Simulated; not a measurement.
# Sr5ReO6, r2SCAN with spin-orbit coupling: a self-consistent calculation at fixed positions

Program: an electronic-structure code (development build), plane waves with its own PAW datasets. The cell is a known structure type with other elements put in, at an estimated volume. It was generated, and needn't be a real material.

## Input

Lengths are in Å, energies in eV and positions fractional. Keys for the starting density, mixing and convergence are left out.

```yaml
crystal:
  lattice:
    - [3.161751, 4.853721, 0.0]
    - [3.161751, -4.853721, 0.0]
    - [2.235167, 0.0, -5.819763]
  atoms:
    - { symbol: Sr, position: [0.6667, 0.3333, 0.0] }
    - { symbol: Sr, position: [0.3333, 0.6667, 0.0] }
    - { symbol: Sr, position: [0.8263, 0.1737, 0.5] }
    - { symbol: Sr, position: [0.1737, 0.8263, 0.5] }
    - { symbol: Sr, position: [0.5, 0.5, 0.5] }
    - { symbol: Re, position: [0.0, 0.0, 0.0] }
    - { symbol: O, position: [0.6552, 0.9306, 0.2129] }
    - { symbol: O, position: [0.0694, 0.3448, 0.7871] }
    - { symbol: O, position: [0.3448, 0.0694, 0.7871] }
    - { symbol: O, position: [0.9306, 0.6552, 0.2129] }
    - { symbol: O, position: [0.7974, 0.7974, 0.7994] }
    - { symbol: O, position: [0.2026, 0.2026, 0.2006] }
kpoints:
  mp_grid: { grid: [4, 4, 3], shift: [0.5, 0.5, 0.0] }
magnetization:
  noncollinear: true
  spin_orbit: true
scf:
  occupations: { method: gaussian, width: 0.0391 }
hamiltonian:
  pseudopotentials: { kind: paw_fr }
  xc: r2scan
basis:
  ecutwfc: 500
```

## Result

- Free energy: -32031.3743 eV per cell, -2669.2812 eV per atom (its zero depends on the PAW datasets)
- Energy extrapolated to zero smearing: -32031.3701 eV per cell
- Valence electrons: 101
- k-points at the start of the run: 16
- Spin: spinor wavefunctions, with every site's spin moment under 0.01 μB

Electrons near each atom are the smooth valence density's integral over a sphere (radii in Å: Sr 1.40, Re 1.40, O 0.95). The spheres may overlap, only waves up to 11 Å⁻¹ are summed, and the values aren't ionic charges.

| Atom | Electrons |
|---|---|
| Sr 1 | 8.27 |
| Sr 2 | 8.27 |
| Sr 3 | 8.21 |
| Sr 4 | 8.21 |
| Sr 5 | 8.25 |
| Re 6 | 14.17 |
| O 7 | 5.76 |
| O 8 | 5.76 |
| O 9 | 5.76 |
| O 10 | 5.76 |
| O 11 | 5.74 |
| O 12 | 5.74 |

Long-wave Fourier components of the smooth valence density, as its integral over the cell times exp(-iG·r), in electrons:

| h k l | d, Å | Re | Im |
|---|---|---|---|
| 0 0 1 | 5.820 | 13.5 | 0.00 |
| 1 0 0 | 5.044 | 11.1 | 0.00 |
| 0 1 0 | 5.044 | 11.1 | 0.00 |
| 1 -1 0 | 4.854 | 10.9 | 0.00 |
| 1 0 1 | 4.566 | 10.1 | 0.00 |
| 0 1 1 | 4.566 | 10.1 | 0.00 |
| 1 -1 -1 | 3.728 | 7.27 | 0.00 |
| 1 -1 1 | 3.728 | 7.27 | 0.00 |
| 1 0 -1 | 3.339 | 2.88 | 0.00 |
| 0 1 -1 | 3.339 | 2.88 | 0.00 |
| 1 1 1 | 3.122 | 1.94 | 0.00 |
| 1 1 0 | 2.952 | 7.77 | 0.00 |
| 0 1 2 | 2.940 | -1.91 | 0.00 |
| 1 0 2 | 2.940 | -1.91 | 0.00 |

A later search on this cell and these settings reached a state 43 meV per atom lower, so the state above isn't the ground state.
